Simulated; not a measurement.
# Ge8Sm4Li4, PBE: a self-consistent calculation at fixed positions

Program: an electronic-structure code (development build), plane waves with its own PAW datasets. The cell is strained, with displaced atoms. It was generated, and needn't be a real material.

## Input

Lengths are in Å, energies in eV and positions fractional. Keys for the starting density, mixing and convergence are left out.

```yaml
crystal:
  lattice:
    - [7.551847, -0.061575, 0.044537]
    - [-0.030942, 3.787714, 0.013178]
    - [0.060372, 0.03555, 10.652575]
  atoms:
    - { symbol: Ge, position: [0.214545, 0.277662, 0.074419] }
    - { symbol: Ge, position: [0.244156, 0.765907, 0.569831] }
    - { symbol: Ge, position: [0.712731, 0.262891, 0.441922] }
    - { symbol: Ge, position: [0.799025, 0.732565, 0.937252] }
    - { symbol: Ge, position: [0.175534, 0.271331, 0.674561] }
    - { symbol: Ge, position: [0.349812, 0.806359, 0.202441] }
    - { symbol: Ge, position: [0.661415, 0.215436, 0.821047] }
    - { symbol: Ge, position: [0.82011, 0.713136, 0.316002] }
    - { symbol: Sm, position: [0.143374, 0.229649, 0.374058] }
    - { symbol: Sm, position: [0.376413, 0.799857, 0.870131] }
    - { symbol: Sm, position: [0.64708, 0.278132, 0.146133] }
    - { symbol: Sm, position: [0.857689, 0.734276, 0.624707] }
    - { symbol: Li, position: [0.509101, 0.233616, 0.596045] }
    - { symbol: Li, position: [0.015825, 0.761832, 0.097694] }
    - { symbol: Li, position: [0.976951, 0.283849, 0.886947] }
    - { symbol: Li, position: [0.497335, 0.761711, 0.401576] }
kpoints:
  mp_grid: { grid: [3, 5, 2], shift: [0.0, 0.5, 0.0] }
magnetization:
  spin_polarized: false
scf:
  occupations: { method: fermi_dirac }
  lower_state_search: "off"
hamiltonian:
  pseudopotentials: { kind: paw }
  xc: pbe
basis:
  ecutwfc: 420
```

## Result

- Free energy: -68146.7208 eV per cell, -4259.1700 eV per atom (its zero depends on the PAW datasets)
- Energy extrapolated to zero smearing: -68145.1563 eV per cell
- Valence electrons: 188
- k-points at the start of the run: 16
- Spin: not polarised

Electrons near each atom are the smooth valence density's integral over a sphere (radii in Å: Ge 1.40, Sm 1.40, Li 1.40). The spheres may overlap, only waves up to 11 Å⁻¹ are summed, and the values aren't ionic charges.

| Atom | Electrons |
|---|---|
| Ge 1 | 13.06 |
| Ge 2 | 13.40 |
| Ge 3 | 13.27 |
| Ge 4 | 13.15 |
| Ge 5 | 13.32 |
| Ge 6 | 13.11 |
| Ge 7 | 13.17 |
| Ge 8 | 13.20 |
| Sm 9 | 13.77 |
| Sm 10 | 13.75 |
| Sm 11 | 13.76 |
| Sm 12 | 13.77 |
| Li 13 | 3.07 |
| Li 14 | 3.09 |
| Li 15 | 3.15 |
| Li 16 | 3.15 |

Long-wave Fourier components of the smooth valence density, as its integral over the cell times exp(-iG·r), in electrons:

| h k l | d, Å | Re | Im |
|---|---|---|---|
| 0 0 1 | 10.652 | -4.08 | -1.97 |
| 1 0 0 | 7.551 | 0.18 | 1.62 |
| 1 0 1 | 6.194 | -16.0 | 4.61 |
| 1 0 -1 | 6.126 | -17.1 | -0.11 |
| 0 0 2 | 5.326 | -1.67 | -0.09 |
| 1 0 2 | 4.376 | -20.3 | -3.92 |
| 1 0 -2 | 4.329 | 34.5 | 5.55 |
| 0 1 0 | 3.787 | 1.10 | -0.81 |
| 2 0 0 | 3.775 | -59.7 | -3.48 |
| 0 1 1 | 3.576 | -2.05 | 2.81 |
| 2 0 1 | 3.572 | 3.87 | 9.39 |
| 0 1 -1 | 3.561 | 4.28 | -1.93 |
| 0 0 3 | 3.551 | -3.23 | 8.82 |
| 2 0 -1 | 3.546 | 7.90 | 5.48 |

This state isn't known to be the ground state.
